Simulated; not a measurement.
# Hf10Sn6, r2SCAN: a self-consistent calculation at fixed positions

Program: an electronic-structure code (development build), plane waves with its own PAW datasets. The cell is disordered. It was generated, and needn't be a real material.

## Input

Lengths are in Å, energies in eV and positions fractional. Keys for the starting density, mixing and convergence are left out.

```yaml
crystal:
  lattice:
    - [7.790737, 0.096452, 1.18535]
    - [-1.098771, 7.218865, -0.86156]
    - [0.607912, -1.40344, 6.78213]
  atoms:
    - { symbol: Hf, position: [0.903117, 0.213633, 0.091167] }
    - { symbol: Hf, position: [0.897373, 0.96547, 0.657866] }
    - { symbol: Hf, position: [0.592197, 0.274915, 0.443352] }
    - { symbol: Hf, position: [0.690892, 0.316388, 0.844383] }
    - { symbol: Sn, position: [0.341394, 0.698736, 0.138973] }
    - { symbol: Sn, position: [0.23613, 0.132805, 0.50701] }
    - { symbol: Sn, position: [0.224048, 0.654339, 0.804854] }
    - { symbol: Sn, position: [0.956943, 0.267125, 0.490127] }
    - { symbol: Sn, position: [0.894346, 0.65388, 0.805347] }
    - { symbol: Sn, position: [0.559736, 0.619339, 0.779969] }
    - { symbol: Hf, position: [0.424159, 0.854948, 0.536182] }
    - { symbol: Hf, position: [0.470491, 0.998383, 0.978891] }
    - { symbol: Hf, position: [0.06426, 0.915192, 0.178095] }
    - { symbol: Hf, position: [0.331126, 0.370382, 0.249572] }
    - { symbol: Hf, position: [0.7188, 0.66803, 0.210246] }
    - { symbol: Hf, position: [0.019509, 0.59584, 0.367924] }
kpoints:
  mp_grid: { grid: [3, 3, 3], shift: [0.0, 0.0, 0.0] }
magnetization:
  spin_polarized: false
scf:
  occupations: { method: gaussian, width: 0.2579 }
  lower_state_search: "off"
hamiltonian:
  pseudopotentials: { kind: paw }
  xc: r2scan
basis:
  ecutwfc: 500
```

## Result

- Free energy: -193551.8708 eV per cell, -12096.9919 eV per atom (its zero depends on the PAW datasets)
- Energy extrapolated to zero smearing: -193551.6094 eV per cell
- Valence electrons: 344
- k-points at the start of the run: 14
- Spin: not polarised

Electrons near each atom are the smooth valence density's integral over a sphere (radii in Å: Hf 1.40, Sn 1.40). The spheres may overlap, only waves up to 11 Å⁻¹ are summed, and the values aren't ionic charges.

| Atom | Electrons |
|---|---|
| Hf 1 | 23.98 |
| Hf 2 | 24.05 |
| Hf 3 | 23.97 |
| Hf 4 | 24.17 |
| Sn 5 | 12.86 |
| Sn 6 | 12.65 |
| Sn 7 | 12.65 |
| Sn 8 | 12.79 |
| Sn 9 | 12.75 |
| Sn 10 | 12.70 |
| Hf 11 | 23.97 |
| Hf 12 | 24.04 |
| Hf 13 | 24.18 |
| Hf 14 | 24.01 |
| Hf 15 | 23.93 |
| Hf 16 | 24.18 |

Long-wave Fourier components of the smooth valence density, as its integral over the cell times exp(-iG·r), in electrons:

| h k l | d, Å | Re | Im |
|---|---|---|---|
| 1 0 0 | 7.641 | 1.33 | 18.8 |
| 0 1 0 | 6.927 | 6.44 | 3.76 |
| 0 0 1 | 6.449 | -7.29 | -32.8 |
| 0 1 -1 | 5.646 | 8.65 | -13.3 |
| 1 0 1 | 5.479 | -35.2 | -4.18 |
| 1 -1 0 | 5.364 | -20.4 | -20.6 |
| 1 -1 1 | 5.168 | -14.1 | -20.4 |
| 1 1 0 | 4.928 | 31.1 | -5.54 |
| 1 0 -1 | 4.516 | 23.3 | 31.4 |
| 0 1 1 | 4.138 | -1.93 | 24.9 |
| 1 1 -1 | 4.097 | 7.70 | -32.9 |
| 2 0 0 | 3.820 | 35.0 | 31.8 |
| 1 1 1 | 3.756 | 20.8 | 6.61 |
| 2 0 1 | 3.607 | -24.0 | -0.36 |

This state isn't known to be the ground state.
